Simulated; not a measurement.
# In2ZnTe4, r2SCAN: a self-consistent calculation at fixed positions

Program: an electronic-structure code (development build), plane waves with its own PAW datasets. The cell is disordered. It was generated, and needn't be a real material.

## Input

Lengths are in Å, energies in eV and positions fractional. Keys for the starting density, mixing and convergence are left out.

```yaml
crystal:
  lattice:
    - [6.164543, -0.799917, -0.188498]
    - [-0.551422, 6.439815, 0.448018]
    - [0.689802, 1.438605, 6.000545]
  atoms:
    - { symbol: In, position: [0.190963, 0.781743, 0.073274] }
    - { symbol: In, position: [0.162377, 0.280226, 0.406148] }
    - { symbol: Zn, position: [0.640161, 0.585852, 0.546574] }
    - { symbol: Te, position: [0.641109, 0.046689, 0.62835] }
    - { symbol: Te, position: [0.148039, 0.750896, 0.585329] }
    - { symbol: Te, position: [0.538552, 0.250245, 0.042706] }
    - { symbol: Te, position: [0.037942, 0.246401, 0.91907] }
kpoints:
  mp_grid: { grid: [3, 3, 3], shift: [0.0, 0.5, 0.0] }
magnetization:
  spin_polarized: false
scf:
  occupations: { method: fermi_dirac, width: 0.0226 }
  lower_state_search: "off"
hamiltonian:
  pseudopotentials: { kind: paw }
  xc: r2scan
basis:
  ecutwfc: 500
```

## Result

- Free energy: -42527.0750 eV per cell, -6075.2964 eV per atom (its zero depends on the PAW datasets)
- Energy extrapolated to zero smearing: -42527.0690 eV per cell
- Valence electrons: 102
- k-points at the start of the run: 14
- Spin: not polarised

Electrons near each atom are the smooth valence density's integral over a sphere (radii in Å: In 1.40, Zn 1.40, Te 1.40). The spheres may overlap, only waves up to 11 Å⁻¹ are summed, and the values aren't ionic charges.

| Atom | Electrons |
|---|---|
| In 1 | 11.28 |
| In 2 | 11.27 |
| Zn 3 | 10.77 |
| Te 4 | 13.94 |
| Te 5 | 14.00 |
| Te 6 | 13.96 |
| Te 7 | 13.97 |

Long-wave Fourier components of the smooth valence density, as the integral over the cell of the density times exp(-iG·r), in electrons:

| h k l | d, Å | Re | Im |
|---|---|---|---|
| 1 0 0 | 6.030 | 2.47 | -11.7 |
| 0 1 0 | 6.025 | 4.40 | -12.1 |
| 0 0 1 | 5.903 | -5.69 | 12.0 |
| 0 1 1 | 5.062 | -0.24 | -13.0 |
| 1 -1 0 | 4.887 | -11.9 | -2.69 |
| 1 0 1 | 4.498 | -7.65 | -5.57 |
| 1 -1 -1 | 4.078 | 0.61 | 1.00 |
| 1 0 -1 | 3.985 | 12.9 | -6.92 |
| 1 1 0 | 3.828 | 6.97 | 6.12 |
| 1 1 1 | 3.703 | 8.06 | 1.72 |
| 0 1 -1 | 3.689 | 6.73 | -22.5 |
| 1 -1 1 | 3.513 | -13.2 | -12.0 |
| 0 2 1 | 3.094 | -9.94 | 17.8 |
| 0 1 2 | 3.044 | 18.0 | -10.6 |

This state isn't known to be the ground state.
